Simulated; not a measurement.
# Ni2P2O7, r2SCAN: a self-consistent calculation at fixed positions

Program: an electronic-structure code (development build), plane waves with its own PAW datasets. The cell is a slab in vacuum. It was generated, and needn't be a real material.

## Input

Lengths are in Å, energies in eV and positions fractional. Keys for the starting density, mixing and convergence are left out.

```yaml
crystal:
  lattice:
    - [5.457494, 0.0, 0.0]
    - [0.744114, 4.904217, 0.0]
    - [0.0, 0.0, 21.47989479]
  atoms:
    - { symbol: Ni, position: [0.563328, 0.625733, 0.4870332] }
    - { symbol: Ni, position: [0.052532, 0.727289, 0.58185991] }
    - { symbol: P, position: [0.107988, 0.186641, 0.46571533] }
    - { symbol: P, position: [0.512087, 0.163566, 0.60428112] }
    - { symbol: O, position: [0.215098, 0.930513, 0.50259084] }
    - { symbol: O, position: [0.399162, 0.422804, 0.56658092] }
    - { symbol: O, position: [0.308591, 0.321668, 0.43194087] }
    - { symbol: O, position: [0.687141, 0.943047, 0.56722249] }
    - { symbol: O, position: [0.611522, 0.746679, 0.39571888] }
    - { symbol: O, position: [0.926565, 0.419093, 0.50417852] }
    - { symbol: O, position: [0.959358, 0.042952, 0.41407238] }
kpoints:
  mp_grid: { grid: [4, 4, 1], shift: [0.5, 0.5, 0.0] }
magnetization:
  spin_polarized: false
scf:
  occupations: { method: fermi_dirac }
  lower_state_search: "off"
hamiltonian:
  pseudopotentials: { kind: paw }
  xc: r2scan
efield:
  axis: 3
  dipole_correction: true
basis:
  ecutwfc: 500
```

## Result

- Free energy: -17176.1709 eV per cell, -1561.4701 eV per atom (its zero depends on the PAW datasets)
- Energy extrapolated to zero smearing: -17175.8911 eV per cell
- Valence electrons: 88
- k-points at the start of the run: 8
- Spin: not polarised

Electrons near each atom are the smooth valence density's integral over a sphere (radii in Å: Ni 1.38, P 1.39, O 0.95). The spheres may overlap, only waves up to 11 Å⁻¹ are summed, and the values aren't ionic charges.

| Atom | Electrons |
|---|---|
| Ni 1 | 16.91 |
| Ni 2 | 16.89 |
| P 3 | 8.90 |
| P 4 | 6.48 |
| O 5 | 5.83 |
| O 6 | 5.79 |
| O 7 | 5.71 |
| O 8 | 5.79 |
| O 9 | 5.15 |
| O 10 | 5.74 |
| O 11 | 5.59 |

Long-wave Fourier components of the smooth valence density, as the integral over the cell of the density times exp(-iG·r), in electrons:

| h k l | d, Å | Re | Im |
|---|---|---|---|
| 0 0 1 | 21.480 | -80.1 | 5.04 |
| 0 0 2 | 10.740 | 59.2 | -8.43 |
| 0 0 3 | 7.160 | -32.4 | 9.24 |
| 1 0 0 | 5.396 | -1.64 | -2.21 |
| 0 0 4 | 5.370 | 8.08 | -7.48 |
| 1 0 1 | 5.233 | 4.46 | 6.23 |
| 1 0 -1 | 5.233 | -0.45 | -1.97 |
| 0 1 0 | 4.904 | -7.25 | 19.3 |
| 1 0 2 | 4.822 | -7.02 | -9.11 |
| 1 0 -2 | 4.822 | 0.46 | 5.60 |
| 0 1 1 | 4.781 | 2.89 | -18.4 |
| 0 1 -1 | 4.781 | 12.8 | -16.5 |
| 0 1 2 | 4.461 | 0.06 | 14.1 |
| 0 1 -2 | 4.461 | -18.7 | 11.0 |

This state isn't known to be the ground state. Spin polarisation was switched off, and a magnetic state may lie much lower.
